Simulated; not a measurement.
# LuS2Rb, a composed functional: a self-consistent calculation at fixed positions

Program: an electronic-structure code (development build), plane waves with its own PAW datasets. The cell is strained, with displaced atoms. It was generated, and needn't be a real material.

## Input

Lengths are in Å, energies in eV and positions fractional. Keys for the starting density, mixing and convergence are left out.

```yaml
crystal:
  lattice:
    - [2.018593, 3.495879, 0.012125]
    - [-2.033865, 3.504696, 0.00906]
    - [0.010938, -2.310195, 7.675521]
  atoms:
    - { symbol: Lu, position: [0.420286, 0.500043, 0.516742] }
    - { symbol: S, position: [0.207001, 0.242208, 0.720918] }
    - { symbol: S, position: [0.754409, 0.808707, 0.315505] }
    - { symbol: Rb, position: [0.046646, 0.934508, 0.992513] }
kpoints:
  mp_grid: { grid: [5, 5, 3], shift: [0.0, 0.5, 0.0] }
magnetization:
  spin_polarized: false
scf:
  occupations: { method: fermi_dirac, width: 0.0915 }
  lower_state_search: "off"
hamiltonian:
  pseudopotentials: { kind: paw }
  xc:
    exchange: { pbe: { weight: 1.0, kappa: 1.076, mu: 0.1707 } }
    correlation: { pbe: { weight: 1.0, beta: 0.0618 } }
basis:
  ecutwfc: 420
```

## Result

- Free energy: -19709.0268 eV per cell, -4927.2567 eV per atom (its zero depends on the PAW datasets)
- Energy extrapolated to zero smearing: -19709.0268 eV per cell
- Valence electrons: 46
- k-points at the start of the run: 38
- Spin: not polarised

Electrons near each atom are the smooth valence density's integral over a sphere (radii in Å: Lu 1.40, S 1.32, Rb 1.40). The spheres may overlap, only waves up to 11 Å⁻¹ are summed, and the values aren't ionic charges.

| Atom | Electrons |
|---|---|
| Lu 1 | 22.76 |
| S 2 | 5.38 |
| S 3 | 5.35 |
| Rb 4 | 7.50 |

Long-wave Fourier components of the smooth valence density, as its integral over the cell times exp(-iG·r), in electrons:

| h k l | d, Å | Re | Im |
|---|---|---|---|
| 0 0 1 | 7.683 | -18.5 | 3.15 |
| 0 0 2 | 3.841 | 18.1 | -2.10 |
| 0 1 0 | 3.475 | -12.5 | 1.75 |
| 1 0 0 | 3.463 | -10.4 | -10.2 |
| 1 1 -1 | 3.457 | -10.6 | -10.2 |
| 0 1 -1 | 3.359 | 16.2 | 3.91 |
| 1 1 0 | 3.355 | 14.7 | 9.57 |
| 1 0 -1 | 3.345 | 13.3 | 7.30 |
| 0 1 1 | 3.002 | 25.4 | -1.25 |
| 1 0 1 | 2.998 | 24.7 | 5.59 |
| 1 1 -2 | 2.983 | 22.2 | 12.2 |
| 1 1 1 | 2.796 | -8.64 | -6.23 |
| 0 1 -2 | 2.792 | -10.7 | -2.12 |
| 1 0 -2 | 2.782 | -7.03 | -11.5 |

This state isn't known to be the ground state.
